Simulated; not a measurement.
# Mn4Ge2O8, a composed functional: a self-consistent calculation at fixed positions

Program: an electronic-structure code (development build), plane waves with its own PAW datasets. The cell is a slab in vacuum. It was generated, and needn't be a real material.

## Input

Lengths are in Å, energies in eV and positions fractional. Keys for the starting density, mixing and convergence are left out.

```yaml
crystal:
  lattice:
    - [2.94018, 0.0, 0.0]
    - [-0.009204, -10.601295, 0.0]
    - [0.0, 0.0, 15.215481]
  atoms:
    - { symbol: Mn, position: [0.511119, 0.259163, 0.090808] }
    - { symbol: Mn, position: [0.52848, 0.556322, 0.148767] }
    - { symbol: Mn, position: [0.506661, 0.037951, 0.190621] }
    - { symbol: Mn, position: [0.518658, 0.783375, 0.047315] }
    - { symbol: Ge, position: [0.975657, 0.780507, 0.262051] }
    - { symbol: Ge, position: [0.975896, 0.281082, 0.24582] }
    - { symbol: O, position: [0.447071, 0.005453, 0.044697] }
    - { symbol: O, position: [0.503876, 0.806286, 0.19013] }
    - { symbol: O, position: [0.493106, 0.426043, 0.026633] }
    - { symbol: O, position: [0.502068, 0.369049, 0.211846] }
    - { symbol: O, position: [0.091292, 0.180338, 0.169383] }
    - { symbol: O, position: [0.994856, 0.641697, 0.038662] }
    - { symbol: O, position: [0.109718, 0.970343, 0.281508] }
    - { symbol: O, position: [0.96285, 0.616295, 0.251124] }
kpoints:
  mp_grid: { grid: [6, 2, 1], shift: [0.0, 0.0, 0.0] }
magnetization:
  spin_polarized: false
scf:
  occupations: { method: methfessel_paxton, width: 0.0545 }
  lower_state_search: "off"
hamiltonian:
  pseudopotentials: { kind: paw }
  xc:
    exchange: { pbe: { weight: 1.0, kappa: 0.808, mu: 0.2477 } }
    correlation: pbe
basis:
  ecutwfc: 420
```

## Result

- Free energy: -28787.9325 eV per cell, -2056.2809 eV per atom (its zero depends on the PAW datasets)
- Energy extrapolated to zero smearing: -28787.9308 eV per cell
- Valence electrons: 136
- k-points at the start of the run: 8
- Spin: not polarised

Electrons near each atom are the smooth valence density's integral over a sphere (radii in Å: Mn 1.40, Ge 1.40, O 0.95). The spheres may overlap, only waves up to 11 Å⁻¹ are summed, and the values aren't ionic charges.

| Atom | Electrons |
|---|---|
| Mn 1 | 14.52 |
| Mn 2 | 14.02 |
| Mn 3 | 14.48 |
| Mn 4 | 14.09 |
| Ge 5 | 14.10 |
| Ge 6 | 14.76 |
| O 7 | 5.33 |
| O 8 | 5.76 |
| O 9 | 5.33 |
| O 10 | 5.80 |
| O 11 | 5.96 |
| O 12 | 5.42 |
| O 13 | 5.52 |
| O 14 | 5.64 |

Long-wave Fourier components of the smooth valence density, as its integral over the cell times exp(-iG·r), in electrons:

| h k l | d, Å | Re | Im |
|---|---|---|---|
| 0 0 1 | 15.216 | 62.4 | -97.4 |
| 0 1 0 | 10.601 | 1.43 | 3.87 |
| 0 1 1 | 8.698 | -5.10 | -2.31 |
| 0 1 -1 | 8.698 | -3.39 | 5.40 |
| 0 0 2 | 7.608 | -30.5 | -58.5 |
| 0 1 2 | 6.181 | -13.9 | 8.99 |
| 0 1 -2 | 6.181 | -0.31 | 1.87 |
| 0 2 0 | 5.301 | -19.9 | 1.33 |
| 0 0 3 | 5.072 | -13.7 | 8.23 |
| 0 2 1 | 5.006 | -8.38 | 11.5 |
| 0 2 -1 | 5.006 | -7.87 | -15.6 |
| 0 1 3 | 4.575 | -0.94 | 22.3 |
| 0 1 -3 | 4.575 | 2.38 | 8.89 |
| 0 2 2 | 4.349 | -5.91 | 4.89 |

This state isn't known to be the ground state.
